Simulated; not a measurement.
# Lu4Co8, a composed functional: a self-consistent calculation at fixed positions

Program: an electronic-structure code (development build), plane waves with its own PAW datasets. The cell is a slab in vacuum. It was generated, and needn't be a real material.

## Input

Lengths are in Å, energies in eV and positions fractional. Keys for the starting density, mixing and convergence are left out.

```yaml
crystal:
  lattice:
    - [5.032798, 0.0, 0.0]
    - [2.497967, -4.370803, 0.0]
    - [0.0, 0.0, 23.64069057]
  atoms:
    - { symbol: Lu, position: [0.188371, 0.202469, 0.42776429] }
    - { symbol: Lu, position: [0.530536, 0.517841, 0.60098675] }
    - { symbol: Lu, position: [0.509822, 0.528387, 0.46979569] }
    - { symbol: Lu, position: [0.835379, 0.858617, 0.64045044] }
    - { symbol: Co, position: [0.697759, 0.676012, 0.35954957], spin: 3.0 }
    - { symbol: Co, position: [0.012502, 0.021748, 0.53125545], spin: 3.0 }
    - { symbol: Co, position: [0.199986, 0.675369, 0.35961325], spin: 3.0 }
    - { symbol: Co, position: [0.516959, 0.023676, 0.53153062], spin: 3.0 }
    - { symbol: Co, position: [0.675459, 0.196982, 0.36202528], spin: 3.0 }
    - { symbol: Co, position: [0.018812, 0.514765, 0.53393322], spin: 3.0 }
    - { symbol: Co, position: [0.85351, 0.853898, 0.44603539], spin: 3.0 }
    - { symbol: Co, position: [0.184903, 0.191188, 0.62010929], spin: 3.0 }
kpoints:
  mp_grid: { grid: [4, 4, 1], shift: [0.5, 0.5, 0.0] }
magnetization:
  spin_polarized: true
scf:
  occupations: { method: fermi_dirac }
hamiltonian:
  pseudopotentials: { kind: paw }
  xc: { exchange: { rpw86: 0.75, pbe: 0.25 }, correlation: lda }
efield:
  axis: 3
  dipole_correction: true
basis:
  ecutwfc: 420
```

## Result

- Free energy: -100871.3311 eV per cell, -8405.9443 eV per atom (its zero depends on the PAW datasets)
- Energy extrapolated to zero smearing: -100871.0310 eV per cell
- Valence electrons: 236
- k-points at the start of the run: 8
- Spin: collinear

Electrons near each atom are the smooth valence density's integral over a sphere (radii in Å: Lu 1.40, Co 1.39). The spheres may overlap, only waves up to 11 Å⁻¹ are summed, and the values aren't ionic charges. The spin moments are the program's own, from other spheres that don't overlap.

| Atom | Electrons | Spin moment, μB |
|---|---|---|
| Lu 1 | 23.01 | -0.15 |
| Lu 2 | 23.01 | -0.08 |
| Lu 3 | 23.04 | -0.14 |
| Lu 4 | 22.93 | -0.07 |
| Co 5 | 16.49 | 1.51 |
| Co 6 | 16.83 | 0.94 |
| Co 7 | 16.51 | 1.50 |
| Co 8 | 16.85 | 0.88 |
| Co 9 | 16.54 | 1.47 |
| Co 10 | 16.84 | 0.90 |
| Co 11 | 16.85 | 1.10 |
| Co 12 | 16.60 | 0.70 |

Long-wave Fourier components of the smooth valence density, as the integral over the cell of the density times exp(-iG·r), in electrons:

| h k l | d, Å | Re | Im |
|---|---|---|---|
| 0 0 1 | 23.641 | -193 | -4.55 |
| 0 0 2 | 11.820 | 90.7 | 4.34 |
| 0 0 3 | 7.880 | 7.85 | 0.52 |
| 0 0 4 | 5.910 | -51.6 | -4.72 |
| 0 0 5 | 4.728 | 33.2 | 2.80 |
| 0 1 0 | 4.371 | -1.38 | 9.47 |
| 1 0 0 | 4.370 | 0.14 | 13.5 |
| 1 1 0 | 4.354 | -1.77 | 12.9 |
| 0 1 1 | 4.298 | 3.39 | 5.04 |
| 0 1 -1 | 4.298 | -0.65 | -12.5 |
| 1 0 1 | 4.297 | -0.39 | -0.86 |
| 1 0 -1 | 4.297 | 0.68 | -12.6 |
| 1 1 1 | 4.282 | 3.26 | -14.2 |
| 1 1 -1 | 4.282 | 0.70 | 0.49 |

This state isn't known to be the ground state.
